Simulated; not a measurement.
# Rh2Ga4Li2, RPBE +U: a self-consistent calculation at fixed positions

Program: an electronic-structure code (development build), plane waves with its own PAW datasets. The cell is strained, with displaced atoms. It was generated, and needn't be a real material.

## Input

Lengths are in Å, energies in eV and positions fractional. Keys for the starting density, mixing and convergence are left out.

```yaml
crystal:
  lattice:
    - [-2.954951, 5.984282, 2.871966]
    - [3.039376, 0.000201, 2.955989]
    - [3.06191, 3.056786, -0.022333]
  atoms:
    - { symbol: Rh, position: [0.211884, 0.690184, 0.550014] }
    - { symbol: Rh, position: [0.766132, 0.35365, 0.36954] }
    - { symbol: Ga, position: [0.127715, 0.382783, 0.262893] }
    - { symbol: Ga, position: [0.626575, 0.858662, 0.276198] }
    - { symbol: Ga, position: [0.367983, 0.103461, 0.781997] }
    - { symbol: Ga, position: [0.865827, 0.664897, 0.768082] }
    - { symbol: Li, position: [0.036029, 0.984773, 0.953221] }
    - { symbol: Li, position: [0.517102, 0.512073, 0.013788] }
kpoints:
  mp_grid: { grid: [3, 5, 5], shift: [0.0, 0.5, 0.0] }
magnetization:
  spin_polarized: true
  magnetic_field: 19.74
scf:
  occupations: { method: cold, width: 0.0416 }
hamiltonian:
  pseudopotentials: { kind: paw }
  xc: rpbe
  hubbard:
    projectors: all-electron-ortho-atomic
    sites: [{ species: Rh, l: d, u_eff: 3.1 }]
basis:
  ecutwfc: 420
```

## Result

- Free energy: -28384.1271 eV per cell, -3548.0159 eV per atom (its zero depends on the PAW datasets)
- Energy extrapolated to zero smearing: -28384.1272 eV per cell
- Valence electrons: 92
- k-points at the start of the run: 38
- Spin: collinear, with every site's spin moment under 0.01 μB

Electrons near each atom are the smooth valence density's integral over a sphere (radii in Å: Rh 1.40, Ga 1.40, Li 1.40). The spheres may overlap, only waves up to 11 Å⁻¹ are summed, and the values aren't ionic charges.

| Atom | Electrons |
|---|---|
| Rh 1 | 16.59 |
| Rh 2 | 16.84 |
| Ga 3 | 12.36 |
| Ga 4 | 12.26 |
| Ga 5 | 12.10 |
| Ga 6 | 12.68 |
| Li 7 | 3.40 |
| Li 8 | 3.26 |

Long-wave Fourier components of the smooth valence density, as its integral over the cell times exp(-iG·r), in electrons:

| h k l | d, Å | Re | Im |
|---|---|---|---|
| 1 0 0 | 6.812 | 5.04 | 0.09 |
| 1 0 1 | 3.680 | 8.96 | 2.41 |
| 0 1 1 | 3.664 | -2.52 | 3.97 |
| 0 1 0 | 3.591 | -10.3 | 5.61 |
| 0 0 1 | 3.505 | -15.1 | -4.85 |
| 1 -1 0 | 3.471 | -15.4 | -5.03 |
| 1 1 1 | 3.470 | -20.6 | -4.33 |
| 2 0 0 | 3.406 | -20.9 | -4.59 |
| 1 -1 -1 | 3.029 | -10.8 | -8.27 |
| 2 0 1 | 3.023 | -12.9 | 11.0 |
| 1 1 0 | 2.946 | -15.4 | -1.88 |
| 2 -1 0 | 2.758 | 4.44 | 4.02 |
| 1 0 -1 | 2.752 | -13.3 | 0.61 |
| 2 1 1 | 2.724 | -6.66 | -2.90 |

This state isn't known to be the ground state.
